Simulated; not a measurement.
# Ho2Cl2F4H4, PBE: a self-consistent calculation at fixed positions

Program: an electronic-structure code (development build), plane waves with its own PAW datasets. The cell is a known structure type with other elements put in, then strained and with its atoms displaced. It was generated, and needn't be a real material.

## Input

Lengths are in Å, energies in eV and positions fractional. Keys for the starting density, mixing and convergence are left out.

```yaml
crystal:
  lattice:
    - [6.191379, 0.001438, -0.073653]
    - [0.000817, 3.53743, -0.055477]
    - [-1.763791, -0.100357, 6.609231]
  atoms:
    - { symbol: Ho, position: [0.278144, 0.240482, 0.102246] }
    - { symbol: Ho, position: [0.719618, 0.743187, 0.88545] }
    - { symbol: Cl, position: [0.227706, 0.750256, 0.421942] }
    - { symbol: Cl, position: [0.771716, 0.253728, 0.578855] }
    - { symbol: F, position: [0.105058, 0.744854, 0.91031] }
    - { symbol: F, position: [0.89934, 0.245368, 0.095665] }
    - { symbol: H, position: [0.123282, 0.749732, 0.766706] }
    - { symbol: H, position: [0.864649, 0.25402, 0.236875] }
    - { symbol: F, position: [0.540312, 0.748243, 0.157541] }
    - { symbol: F, position: [0.457146, 0.249834, 0.839736] }
    - { symbol: H, position: [0.638563, 0.751138, 0.297391] }
    - { symbol: H, position: [0.354606, 0.247165, 0.699495] }
kpoints:
  mp_grid: { grid: [3, 5, 3], shift: [0.5, 0.5, 0.0] }
magnetization:
  spin_polarized: false
scf:
  occupations: { method: fermi_dirac }
  lower_state_search: "off"
hamiltonian:
  pseudopotentials: { kind: paw }
  xc: pbe
basis:
  ecutwfc: 420
```

## Result

- Free energy: -28092.5669 eV per cell, -2341.0472 eV per atom (its zero depends on the PAW datasets)
- Energy extrapolated to zero smearing: -28091.8828 eV per cell
- Valence electrons: 88
- k-points at the start of the run: 23
- Spin: not polarised

Electrons near each atom are the smooth valence density's integral over a sphere (radii in Å: Ho 1.40, Cl 1.28, F 0.96, H 0.66). The spheres may overlap, only waves up to 11 Å⁻¹ are summed, and the values aren't ionic charges.

| Atom | Electrons |
|---|---|
| Ho 1 | 19.23 |
| Ho 2 | 19.20 |
| Cl 3 | 6.22 |
| Cl 4 | 6.23 |
| F 5 | 6.87 |
| F 6 | 6.84 |
| H 7 | 0.88 |
| H 8 | 0.83 |
| F 9 | 6.87 |
| F 10 | 6.86 |
| H 11 | 0.95 |
| H 12 | 0.92 |

Long-wave Fourier components of the smooth valence density, as its integral over the cell times exp(-iG·r), in electrons:

| h k l | d, Å | Re | Im |
|---|---|---|---|
| 0 0 1 | 6.585 | 36.0 | 0.98 |
| 1 0 0 | 5.963 | -7.07 | -0.26 |
| 1 0 -1 | 5.167 | 13.7 | -0.53 |
| 1 0 1 | 3.925 | -19.4 | -1.48 |
| 0 1 0 | 3.536 | 0.08 | -0.03 |
| 0 0 2 | 3.293 | 8.26 | 0.20 |
| 1 0 -2 | 3.281 | 20.1 | -2.08 |
| 0 1 -1 | 3.156 | 11.3 | 0.57 |
| 0 1 1 | 3.076 | -10.7 | -1.54 |
| 1 -1 0 | 3.052 | 16.3 | -1.03 |
| 2 0 -1 | 3.041 | -13.1 | 0.75 |
| 1 1 0 | 3.031 | -16.3 | -1.62 |
| 2 0 0 | 2.982 | -20.4 | -0.32 |
| 1 1 -1 | 2.942 | -11.5 | 0.03 |

This state isn't known to be the ground state.
